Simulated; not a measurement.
# C3H3, PBE: a self-consistent calculation at fixed positions

Program: an electronic-structure code (development build), plane waves with its own PAW datasets. The system is an isolated atom, molecule or cluster in a periodic box.

## Input

Lengths are in Å, energies in eV and positions fractional. Keys for the starting density, mixing and convergence are left out.

```yaml
crystal:
  lattice:
    - [12.934054, 0.0, 0.0]
    - [0.0, 11.108612, 0.0]
    - [0.0, 0.0, 11.388289]
  atoms:
    - { symbol: C, position: [0.600889593, 0.442526941, 0.506447441], spin: 1.0 }
    - { symbol: C, position: [0.498423109, 0.477046827, 0.493676074] }
    - { symbol: C, position: [0.401319734, 0.50817011, 0.492821316] }
    - { symbol: H, position: [0.6426969, 0.461563207, 0.584625678] }
    - { symbol: H, position: [0.368641285, 0.557473059, 0.564738428] }
    - { symbol: H, position: [0.3573031, 0.47888098, 0.415374322] }
kpoints:
  mp_grid: { grid: [1, 1, 1], shift: [0.0, 0.0, 0.0] }
magnetization:
  spin_polarized: true
scf:
  occupations: { method: gaussian, width: 0.0334 }
hamiltonian:
  pseudopotentials: { kind: paw }
  xc: pbe
basis:
  ecutwfc: 420
```

## Result

- Free energy: -796.0753 eV per cell, -132.6792 eV per atom (its zero depends on the PAW datasets)
- Energy extrapolated to zero smearing: -796.0753 eV per cell
- Valence electrons: 15
- k-points at the start of the run: 1
- Spin: collinear
- Total spin moment of the cell: about 1.0 μB

Electrons near each atom are the smooth valence density's integral over a sphere (radii in Å: C 1.06, H 0.66). The spheres may overlap, only waves up to 11 Å⁻¹ are summed, and the values aren't ionic charges. The spin moments are the program's own, from other spheres that don't overlap.

| Atom | Electrons | Spin moment, μB |
|---|---|---|
| C 1 | 4.08 | 0.14 |
| C 2 | 4.42 | -0.07 |
| C 3 | 4.63 | 0.09 |
| H 4 | 0.85 | 0.00 |
| H 5 | 0.86 | -0.01 |
| H 6 | 0.84 | -0.01 |

Long-wave Fourier components of the smooth valence density, as its integral over the cell times exp(-iG·r), in electrons:

| h k l | d, Å | Re | Im |
|---|---|---|---|
| 1 0 0 | 12.934 | -12.1 | -0.59 |
| 0 0 1 | 11.388 | -14.1 | 0.13 |
| 0 1 0 | 11.109 | -14.0 | -1.79 |
| 1 0 1 | 8.547 | 10.8 | 0.49 |
| 1 0 -1 | 8.547 | 12.0 | 0.59 |
| 1 1 0 | 8.427 | 12.5 | 2.18 |
| 1 -1 0 | 8.427 | 10.0 | -0.76 |
| 0 1 1 | 7.952 | 13.1 | 1.60 |
| 0 1 -1 | 7.952 | 13.1 | 1.80 |
| 1 1 1 | 6.774 | -11.2 | -1.82 |
| 1 1 -1 | 6.774 | -12.3 | -2.28 |
| 1 -1 1 | 6.774 | -8.92 | 0.58 |
| 1 -1 -1 | 6.774 | -10.0 | 0.91 |
| 2 0 0 | 6.467 | 5.35 | 0.82 |

This state isn't known to be the ground state.
